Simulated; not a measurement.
# Ca2Mo2O7, r2SCAN: a self-consistent calculation at fixed positions

Program: an electronic-structure code (development build), plane waves with its own PAW datasets. The cell is a crystal's, with a point defect. It was generated, and needn't be a real material.

## Input

Lengths are in Å, energies in eV and positions fractional. Keys for the starting density, mixing and convergence are left out.

```yaml
crystal:
  lattice:
    - [-0.005329, 5.116892, -0.006395]
    - [5.133338, -0.005329, -0.001942]
    - [2.566129, 2.562777, -5.605375]
  atoms:
    - { symbol: Ca, position: [0.880294, 0.606156, 0.742492] }
    - { symbol: Ca, position: [0.126595, 0.379289, 0.254583] }
    - { symbol: Mo, position: [0.387688, 0.128546, 0.734069] }
    - { symbol: Mo, position: [0.602745, 0.883438, 0.251209] }
    - { symbol: O, position: [0.235575, 0.346991, 0.566816] }
    - { symbol: O, position: [0.708059, 0.071529, 0.571434] }
    - { symbol: O, position: [0.563029, 0.684279, 0.078001] }
    - { symbol: O, position: [0.77144, 0.620001, 0.431729] }
    - { symbol: O, position: [0.146849, 0.807643, 0.901173] }
    - { symbol: O, position: [0.281637, 0.951325, 0.417525] }
    - { symbol: O, position: [0.458581, 0.296026, 0.901628] }
kpoints:
  mp_grid: { grid: [4, 4, 3], shift: [0.5, 0.5, 0.5] }
magnetization:
  spin_polarized: false
scf:
  occupations: { method: fermi_dirac }
  lower_state_search: "off"
hamiltonian:
  pseudopotentials: { kind: paw }
  xc: r2scan
total_charge: -2
basis:
  ecutwfc: 500
```

## Result

- Free energy: -17544.8214 eV per cell, -1594.9838 eV per atom (its zero depends on the PAW datasets)
- Energy extrapolated to zero smearing: -17544.6985 eV per cell
- Valence electrons: 92
- k-points at the start of the run: 24
- Spin: not polarised

Electrons near each atom are the smooth valence density's integral over a sphere (radii in Å: Ca 1.40, Mo 1.40, O 0.95). The spheres may overlap, only waves up to 11 Å⁻¹ are summed, and the values aren't ionic charges.

| Atom | Electrons |
|---|---|
| Ca 1 | 8.66 |
| Ca 2 | 8.69 |
| Mo 3 | 15.31 |
| Mo 4 | 13.78 |
| O 5 | 5.98 |
| O 6 | 5.96 |
| O 7 | 5.80 |
| O 8 | 5.80 |
| O 9 | 5.89 |
| O 10 | 5.93 |
| O 11 | 5.86 |

Long-wave Fourier components of the smooth valence density, as its integral over the cell times exp(-iG·r), in electrons:

| h k l | d, Å | Re | Im |
|---|---|---|---|
| 0 0 1 | 5.601 | -7.75 | 3.17 |
| 0 1 1 | 4.668 | 7.99 | 6.21 |
| 0 1 0 | 4.665 | 4.93 | 2.31 |
| 1 0 1 | 4.659 | 2.06 | -0.48 |
| 1 0 0 | 4.650 | -13.8 | -4.15 |
| 1 -1 0 | 3.628 | 1.32 | -6.30 |
| 1 1 1 | 3.620 | -1.97 | 4.12 |
| 1 -1 1 | 3.047 | 28.4 | -2.67 |
| 1 1 2 | 3.044 | 26.0 | 5.35 |
| 1 -1 -1 | 3.043 | -24.6 | -0.36 |
| 1 1 0 | 3.037 | -27.9 | 0.42 |
| 0 1 2 | 3.021 | -7.52 | 2.87 |
| 1 0 2 | 3.020 | 6.47 | 3.41 |
| 0 1 -1 | 3.019 | -13.0 | 4.85 |

This state isn't known to be the ground state.
